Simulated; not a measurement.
# ScO2Cu, PBE with spin-orbit coupling: a self-consistent calculation at fixed positions

Program: an electronic-structure code (development build), plane waves with its own PAW datasets. The cell is strained, with displaced atoms. It was generated, and needn't be a real material.

## Input

Lengths are in Å, energies in eV and positions fractional. Keys for the starting density, mixing and convergence are left out.

```yaml
crystal:
  lattice:
    - [1.616547, 2.767154, 0.029325]
    - [-1.668816, 2.797331, -0.031135]
    - [-1.544287, 0.940648, 5.678371]
  atoms:
    - { symbol: Sc, position: [0.431324, 0.998064, 0.497286] }
    - { symbol: O, position: [0.144241, 0.785877, 0.333429] }
    - { symbol: O, position: [0.972296, 0.170779, 0.721626] }
    - { symbol: Cu, position: [0.956212, 0.905938, 0.043466], spin: 1, spin_axis: [-0.25914, 0.15784, 0.95285] }
kpoints:
  mp_grid: { grid: [6, 7, 3], shift: [0.5, 0.5, 0.5] }
magnetization:
  noncollinear: true
  spin_orbit: true
scf:
  occupations: { method: fermi_dirac }
hamiltonian:
  pseudopotentials: { kind: paw_fr }
  xc: pbe
basis:
  ecutwfc: 420
```

## Result

- Free energy: -9899.4885 eV per cell, -2474.8721 eV per atom (its zero depends on the PAW datasets)
- Energy extrapolated to zero smearing: -9899.4885 eV per cell
- Valence electrons: 42
- k-points at the start of the run: 126
- Spin: spinor wavefunctions, with every site's spin moment under 0.01 μB

Electrons near each atom are the smooth valence density's integral over a sphere (radii in Å: Sc 1.40, O 0.95, Cu 1.40). The spheres may overlap, only waves up to 11 Å⁻¹ are summed, and the values aren't ionic charges.

| Atom | Electrons |
|---|---|
| Sc 1 | 10.34 |
| O 2 | 5.88 |
| O 3 | 5.68 |
| Cu 4 | 19.15 |

Long-wave Fourier components of the smooth valence density, as its integral over the cell times exp(-iG·r), in electrons:

| h k l | d, Å | Re | Im |
|---|---|---|---|
| 0 0 1 | 5.706 | 3.95 | -4.12 |
| 0 0 2 | 2.853 | 12.0 | -4.98 |
| 0 1 1 | 2.797 | 13.9 | 3.95 |
| 1 0 0 | 2.782 | 15.0 | -1.37 |
| 1 1 0 | 2.746 | 10.2 | 6.55 |
| 0 1 0 | 2.731 | 20.3 | 8.22 |
| 1 1 1 | 2.646 | 18.7 | 9.09 |
| 1 0 -1 | 2.641 | 18.3 | 9.10 |
| 1 0 1 | 2.381 | 12.5 | 5.24 |
| 0 1 2 | 2.338 | 11.4 | 2.10 |
| 1 1 -1 | 2.333 | 3.59 | 14.0 |
| 0 1 -1 | 2.226 | -3.44 | 7.32 |
| 1 1 2 | 2.159 | 1.85 | 5.40 |
| 1 0 -2 | 2.137 | -2.52 | 7.26 |

This state isn't known to be the ground state.
